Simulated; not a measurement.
# B3N6NaSr4, PBE: a self-consistent calculation at fixed positions

Program: an electronic-structure code (development build), plane waves with its own PAW datasets. The cell matches entry 8103450 of the Crystallography Open Database, at 0.990 times its volume per atom.

## Input

Lengths are in Å, energies in eV and positions fractional. Keys for the starting density, mixing and convergence are left out.

```yaml
crystal:
  lattice:
    - [-3.771112, 3.771112, 3.771112]
    - [3.771112, -3.771112, 3.771112]
    - [3.771112, 3.771112, -3.771112]
  atoms:
    - { symbol: B, position: [0.0, 0.5, 0.5] }
    - { symbol: B, position: [0.5, 0.0, 0.5] }
    - { symbol: B, position: [0.5, 0.5, 0.0] }
    - { symbol: "N", position: [0.0, 0.325, 0.325] }
    - { symbol: "N", position: [0.325, 0.0, 0.325] }
    - { symbol: "N", position: [0.0, 0.675, 0.675] }
    - { symbol: "N", position: [0.675, 0.0, 0.675] }
    - { symbol: "N", position: [0.325, 0.325, 0.0] }
    - { symbol: "N", position: [0.675, 0.675, 0.0] }
    - { symbol: Na, position: [0.0, 0.0, 0.0] }
    - { symbol: Sr, position: [0.5, 0.5, 0.5] }
    - { symbol: Sr, position: [0.5, 0.0, 0.0] }
    - { symbol: Sr, position: [0.0, 0.0, 0.5] }
    - { symbol: Sr, position: [0.0, 0.5, 0.0] }
kpoints:
  mp_grid: { grid: [4, 4, 4], shift: [0.5, 0.5, 0.5] }
magnetization:
  spin_polarized: false
scf:
  occupations: { method: fermi_dirac }
  lower_state_search: "off"
hamiltonian:
  pseudopotentials: { kind: paw }
  xc: pbe
basis:
  ecutwfc: 420
```

## Result

- Free energy: -18449.6840 eV per cell, -1317.8346 eV per atom (its zero depends on the PAW datasets)
- Energy extrapolated to zero smearing: -18449.6840 eV per cell
- Valence electrons: 88
- k-points at the start of the run: 6
- Spin: not polarised

Electrons near each atom are the smooth valence density's integral over a sphere (radii in Å: B 1.15, N 1.02, Na 1.40, Sr 1.40). The spheres may overlap, only waves up to 11 Å⁻¹ are summed, and the values aren't ionic charges.

| Atom | Electrons |
|---|---|
| B 1 | 4.59 |
| B 2 | 4.59 |
| B 3 | 4.59 |
| N 4 | 5.11 |
| N 5 | 5.11 |
| N 6 | 5.11 |
| N 7 | 5.11 |
| N 8 | 5.11 |
| N 9 | 5.11 |
| Na 10 | 8.52 |
| Sr 11 | 8.07 |
| Sr 12 | 8.07 |
| Sr 13 | 8.07 |
| Sr 14 | 8.07 |

Long-wave Fourier components of the smooth valence density, as its integral over the cell times exp(-iG·r), in electrons:

| h k l | d, Å | Re | Im |
|---|---|---|---|
| 1 0 -1 | 5.333 | 6.66 | 0.00 |
| 1 -1 0 | 5.333 | 6.66 | 0.00 |
| 0 0 1 | 5.333 | 6.66 | 0.00 |
| 0 1 0 | 5.333 | 6.66 | 0.00 |
| 0 1 -1 | 5.333 | 6.66 | 0.00 |
| 1 0 0 | 5.333 | 6.66 | 0.00 |
| 1 1 -1 | 3.771 | 0.60 | 0.00 |
| 1 -1 1 | 3.771 | 0.60 | 0.00 |
| 1 -1 -1 | 3.771 | 0.60 | 0.00 |
| 0 1 1 | 3.079 | -5.56 | 0.00 |
| 0 1 -2 | 3.079 | -5.56 | 0.00 |
| 0 2 -1 | 3.079 | -5.56 | 0.00 |
| 1 0 1 | 3.079 | -5.56 | 0.00 |
| 1 0 -2 | 3.079 | -5.56 | 0.00 |

This state isn't known to be the ground state.
